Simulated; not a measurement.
# N4Li4H8, r2SCAN: a self-consistent calculation at fixed positions

Program: an electronic-structure code (development build), plane waves with its own PAW datasets. The cell is a slab in vacuum. It was generated, and needn't be a real material.

## Input

Lengths are in Å, energies in eV and positions fractional. Keys for the starting density, mixing and convergence are left out.

```yaml
crystal:
  lattice:
    - [5.172605, 0.0, 0.0]
    - [2.611351, 5.628494, 0.0]
    - [0.0, 0.0, 14.459139]
  atoms:
    - { symbol: "N", position: [0.528281, 0.593674, 0.266823] }
    - { symbol: "N", position: [0.791033, 0.00225, 0.174683] }
    - { symbol: "N", position: [0.068783, 0.375344, 0.098864] }
    - { symbol: "N", position: [0.346976, 0.812476, 0.024396] }
    - { symbol: Li, position: [0.894256, 0.304523, 0.222352] }
    - { symbol: Li, position: [0.47664, 0.083033, 0.063823] }
    - { symbol: H, position: [0.376355, 0.55976, 0.227684] }
    - { symbol: H, position: [0.631763, 0.079101, 0.226135] }
    - { symbol: H, position: [0.1945, 0.446164, 0.140986] }
    - { symbol: H, position: [0.347883, 0.161462, 0.295458] }
    - { symbol: H, position: [0.451742, 0.763997, 0.259872] }
    - { symbol: H, position: [0.934163, 0.855376, 0.203989] }
    - { symbol: H, position: [0.994721, 0.475893, 0.050985] }
    - { symbol: H, position: [0.343462, 0.671287, 0.056015] }
    - { symbol: Li, position: [0.982251, 0.078796, 0.061291] }
    - { symbol: Li, position: [0.689346, 0.694636, 0.144107] }
kpoints:
  mp_grid: { grid: [4, 3, 1], shift: [0.0, 0.0, 0.0] }
magnetization:
  spin_polarized: false
scf:
  occupations: { method: fermi_dirac }
  lower_state_search: "off"
hamiltonian:
  pseudopotentials: { kind: paw }
  xc: r2scan
basis:
  ecutwfc: 500
```

## Result

- Free energy: -2487.2761 eV per cell, -155.4548 eV per atom (its zero depends on the PAW datasets)
- Energy extrapolated to zero smearing: -2487.1302 eV per cell
- Valence electrons: 40
- k-points at the start of the run: 7
- Spin: not polarised

Electrons near each atom are the smooth valence density's integral over a sphere (radii in Å: N 1.02, Li 1.40, H 0.66). The spheres may overlap, only waves up to 11 Å⁻¹ are summed, and the values aren't ionic charges.

| Atom | Electrons |
|---|---|
| N 1 | 5.16 |
| N 2 | 5.24 |
| N 3 | 5.31 |
| N 4 | 4.83 |
| Li 5 | 2.87 |
| Li 6 | 2.84 |
| H 7 | 0.91 |
| H 8 | 0.88 |
| H 9 | 0.82 |
| H 10 | 0.50 |
| H 11 | 1.08 |
| H 12 | 1.01 |
| H 13 | 1.22 |
| H 14 | 1.02 |
| Li 15 | 3.09 |
| Li 16 | 2.96 |

Long-wave Fourier components of the smooth valence density, as its integral over the cell times exp(-iG·r), in electrons:

| h k l | d, Å | Re | Im |
|---|---|---|---|
| 0 0 1 | 14.459 | 20.8 | -26.5 |
| 0 0 2 | 7.230 | -3.66 | -18.3 |
| 0 1 0 | 5.628 | 0.92 | 2.23 |
| 0 1 1 | 5.245 | 3.67 | 2.13 |
| 0 1 -1 | 5.245 | 2.90 | -0.19 |
| 0 0 3 | 4.820 | -2.26 | -3.24 |
| 1 1 0 | 4.708 | 1.11 | -6.59 |
| 1 0 0 | 4.692 | -1.76 | 1.02 |
| 1 1 1 | 4.477 | -4.42 | -4.74 |
| 1 1 -1 | 4.477 | 0.91 | -2.42 |
| 1 0 1 | 4.463 | 7.03 | -0.98 |
| 1 0 -1 | 4.463 | -2.31 | -4.10 |
| 0 1 2 | 4.441 | 1.82 | -1.89 |
| 0 1 -2 | 4.441 | 5.64 | 3.02 |

This state isn't known to be the ground state.
